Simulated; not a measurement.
# Bi2O2Br2, PBE: a self-consistent calculation at fixed positions

Program: an electronic-structure code (development build), plane waves with its own PAW datasets. The cell matches entry 1010421 of the Crystallography Open Database, at 0.972 times its volume per atom.

## Input

Lengths are in Å, energies in eV and positions fractional. Keys for the starting density, mixing and convergence are left out.

```yaml
crystal:
  lattice:
    - [3.882419, 0.0, 0.0]
    - [0.0, 3.882419, 0.0]
    - [0.0, 0.0, 8.03225]
  atoms:
    - { symbol: Bi, position: [0.0, 0.5, 0.153] }
    - { symbol: Bi, position: [0.5, 0.0, 0.847] }
    - { symbol: O, position: [0.0, 0.0, 0.0] }
    - { symbol: O, position: [0.5, 0.5, 0.0] }
    - { symbol: Br, position: [0.0, 0.5, 0.65] }
    - { symbol: Br, position: [0.5, 0.0, 0.35] }
kpoints:
  mp_grid: { grid: [5, 5, 3], shift: [0.5, 0.5, 0.0] }
magnetization:
  spin_polarized: false
scf:
  occupations: { method: cold, width: 0.0226 }
  lower_state_search: "off"
hamiltonian:
  pseudopotentials: { kind: paw }
  xc: pbe
basis:
  ecutwfc: 420
```

## Result

- Free energy: -31495.9037 eV per cell, -5249.3173 eV per atom (its zero depends on the PAW datasets)
- Energy extrapolated to zero smearing: -31495.9037 eV per cell
- Valence electrons: 56
- k-points at the start of the run: 12
- Spin: not polarised

Electrons near each atom are the smooth valence density's integral over a sphere (radii in Å: Bi 1.40, O 0.95, Br 1.40). The spheres may overlap, only waves up to 11 Å⁻¹ are summed, and the values aren't ionic charges.

| Atom | Electrons |
|---|---|
| Bi 1 | 12.66 |
| Bi 2 | 12.66 |
| O 3 | 5.69 |
| O 4 | 5.69 |
| Br 5 | 6.08 |
| Br 6 | 6.08 |

Long-wave Fourier components of the smooth valence density, as its integral over the cell times exp(-iG·r), in electrons:

| h k l | d, Å | Re | Im |
|---|---|---|---|
| 0 0 1 | 8.032 | 19.5 | 0.00 |
| 0 0 2 | 4.016 | 0.63 | 0.00 |
| 0 1 1 | 3.495 | 0.00 | 8.82 |
| 0 1 -1 | 3.495 | 0.00 | -8.82 |
| 1 0 1 | 3.495 | 0.00 | -8.82 |
| 1 0 -1 | 3.495 | 0.00 | 8.82 |
| 0 1 2 | 2.791 | 0.00 | 18.3 |
| 0 1 -2 | 2.791 | 0.00 | -18.3 |
| 1 0 2 | 2.791 | 0.00 | -18.3 |
| 1 0 -2 | 2.791 | 0.00 | 18.3 |
| 1 1 0 | 2.745 | -10.5 | 0.00 |
| 1 -1 0 | 2.745 | -10.5 | 0.00 |
| 0 0 3 | 2.677 | -0.85 | 0.00 |
| 1 1 1 | 2.598 | 2.94 | 0.00 |

This state isn't known to be the ground state.
